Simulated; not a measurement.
# Cl6PuCs2, PBE: a self-consistent calculation at fixed positions

Program: an electronic-structure code (development build), plane waves with its own PAW datasets. The cell matches entry 2310852 of the Crystallography Open Database, at 1.007 times its volume per atom.

## Input

Lengths are in Å, energies in eV and positions fractional. Keys for the starting density, mixing and convergence are left out.

```yaml
crystal:
  lattice:
    - [7.466833, 0.0, 0.0]
    - [-3.733417, 6.466468, 0.0]
    - [0.0, 0.0, 6.053647]
  atoms:
    - { symbol: Cl, position: [0.17, 0.83, 0.25] }
    - { symbol: Cl, position: [0.17, 0.34, 0.25] }
    - { symbol: Cl, position: [0.66, 0.83, 0.25] }
    - { symbol: Cl, position: [0.83, 0.17, 0.75] }
    - { symbol: Cl, position: [0.34, 0.17, 0.75] }
    - { symbol: Cl, position: [0.83, 0.66, 0.75] }
    - { symbol: Pu, position: [0.0, 0.0, 0.0] }
    - { symbol: Cs, position: [0.6667, 0.3333, 0.25] }
    - { symbol: Cs, position: [0.3333, 0.6667, 0.75] }
kpoints:
  mp_grid: { grid: [3, 3, 3], shift: [0.0, 0.0, 0.5] }
magnetization:
  spin_polarized: false
scf:
  occupations: { method: fermi_dirac }
  lower_state_search: "off"
hamiltonian:
  pseudopotentials: { kind: paw }
  xc: pbe
basis:
  ecutwfc: 420
```

## Result

- Free energy: -32905.4856 eV per cell, -3656.1651 eV per atom (its zero depends on the PAW datasets)
- Energy extrapolated to zero smearing: -32905.1431 eV per cell
- Valence electrons: 76
- k-points at the start of the run: 10
- Spin: not polarised

Electrons near each atom are the smooth valence density's integral over a sphere (radii in Å: Cl 1.28, Pu 1.40, Cs 1.40). The spheres may overlap, only waves up to 11 Å⁻¹ are summed, and the values aren't ionic charges.

| Atom | Electrons |
|---|---|
| Cl 1 | 6.20 |
| Cl 2 | 6.20 |
| Cl 3 | 6.20 |
| Cl 4 | 6.20 |
| Cl 5 | 6.20 |
| Cl 6 | 6.20 |
| Pu 7 | 13.11 |
| Cs 8 | 6.68 |
| Cs 9 | 6.68 |

Long-wave Fourier components of the smooth valence density, as the integral over the cell of the density times exp(-iG·r), in electrons:

| h k l | d, Å | Re | Im |
|---|---|---|---|
| 0 1 0 | 6.466 | 11.5 | 0.00 |
| 1 0 0 | 6.466 | 11.5 | 0.00 |
| 1 -1 0 | 6.466 | 11.5 | 0.00 |
| 0 0 1 | 6.054 | 12.7 | 0.00 |
| 0 1 1 | 4.419 | 11.0 | 0.00 |
| 0 1 -1 | 4.419 | 10.2 | 0.00 |
| 1 0 1 | 4.419 | 10.2 | 0.00 |
| 1 0 -1 | 4.419 | 11.0 | 0.00 |
| 1 -1 1 | 4.419 | 11.0 | 0.00 |
| 1 -1 -1 | 4.419 | 10.2 | 0.00 |
| 1 1 0 | 3.733 | 8.80 | 0.00 |
| 1 -2 0 | 3.733 | 8.80 | 0.00 |
| 2 -1 0 | 3.733 | 8.80 | 0.00 |
| 0 2 0 | 3.233 | -7.08 | 0.00 |

This state isn't known to be the ground state.
